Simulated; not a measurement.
# Sc4Pt6Si4, a composed functional: a self-consistent calculation at fixed positions

Program: an electronic-structure code (development build), plane waves with its own PAW datasets. The cell is strained, with displaced atoms. It was generated, and needn't be a real material.

## Input

Lengths are in Å, energies in eV and positions fractional. Keys for the starting density, mixing and convergence are left out.

```yaml
crystal:
  lattice:
    - [6.343498, -0.192464, -0.160591]
    - [-0.263144, 8.768861, -0.28641]
    - [-0.101998, -0.133051, 4.028584]
  atoms:
    - { symbol: Sc, position: [0.401263, 0.161167, 0.948094] }
    - { symbol: Sc, position: [0.571011, 0.800522, 0.014369] }
    - { symbol: Sc, position: [0.890441, 0.331546, 0.013252] }
    - { symbol: Sc, position: [0.12017, 0.651915, 0.984917] }
    - { symbol: Pt, position: [0.191101, 0.403287, 0.47127] }
    - { symbol: Pt, position: [0.82397, 0.570834, 0.518102] }
    - { symbol: Pt, position: [0.663993, 0.088, 0.524141] }
    - { symbol: Pt, position: [0.318758, 0.9142, 0.515614] }
    - { symbol: Pt, position: [0.004965, 0.972932, 0.982162] }
    - { symbol: Pt, position: [0.481647, 0.509518, 0.086267] }
    - { symbol: Si, position: [0.071798, 0.175753, 0.486643] }
    - { symbol: Si, position: [0.943783, 0.841283, 0.464026] }
    - { symbol: Si, position: [0.579346, 0.361217, 0.50052] }
    - { symbol: Si, position: [0.447262, 0.632639, 0.582913] }
kpoints:
  mp_grid: { grid: [3, 2, 5], shift: [0.0, 0.5, 0.5] }
magnetization:
  spin_polarized: false
scf:
  occupations: { method: fermi_dirac }
  lower_state_search: "off"
hamiltonian:
  pseudopotentials: { kind: paw }
  xc: { exchange: r2scan, correlation: pbe }
basis:
  ecutwfc: 500
```

## Result

- Free energy: -86339.6016 eV per cell, -6167.1144 eV per atom (its zero depends on the PAW datasets)
- Energy extrapolated to zero smearing: -86339.5438 eV per cell
- Valence electrons: 168
- k-points at the start of the run: 15
- Spin: not polarised

Electrons near each atom are the smooth valence density's integral over a sphere (radii in Å: Sc 1.40, Pt 1.40, Si 1.40). The spheres may overlap, only waves up to 11 Å⁻¹ are summed, and the values aren't ionic charges.

| Atom | Electrons |
|---|---|
| Sc 1 | 9.68 |
| Sc 2 | 9.79 |
| Sc 3 | 9.63 |
| Sc 4 | 9.67 |
| Pt 5 | 17.52 |
| Pt 6 | 17.34 |
| Pt 7 | 17.15 |
| Pt 8 | 17.23 |
| Pt 9 | 17.24 |
| Pt 10 | 17.66 |
| Si 11 | 4.07 |
| Si 12 | 3.97 |
| Si 13 | 4.17 |
| Si 14 | 4.39 |

Long-wave Fourier components of the smooth valence density, as its integral over the cell times exp(-iG·r), in electrons:

| h k l | d, Å | Re | Im |
|---|---|---|---|
| 0 1 0 | 8.742 | -3.80 | 1.51 |
| 1 0 0 | 6.328 | -3.86 | -5.45 |
| 1 -1 0 | 5.286 | -2.51 | -1.13 |
| 1 1 0 | 4.979 | 1.07 | -1.16 |
| 0 2 0 | 4.371 | 33.9 | 2.05 |
| 0 0 1 | 4.018 | -5.45 | -0.62 |
| 0 1 -1 | 3.749 | 0.69 | -5.76 |
| 1 -2 0 | 3.707 | -21.9 | -9.22 |
| 0 1 1 | 3.560 | -0.05 | 16.7 |
| 1 2 0 | 3.495 | 23.7 | 7.59 |
| 1 0 -1 | 3.477 | 3.63 | -5.48 |
| 1 0 1 | 3.312 | 0.11 | 1.66 |
| 1 1 -1 | 3.258 | 28.4 | 5.64 |
| 1 -1 -1 | 3.204 | 17.3 | 10.5 |

This state isn't known to be the ground state.
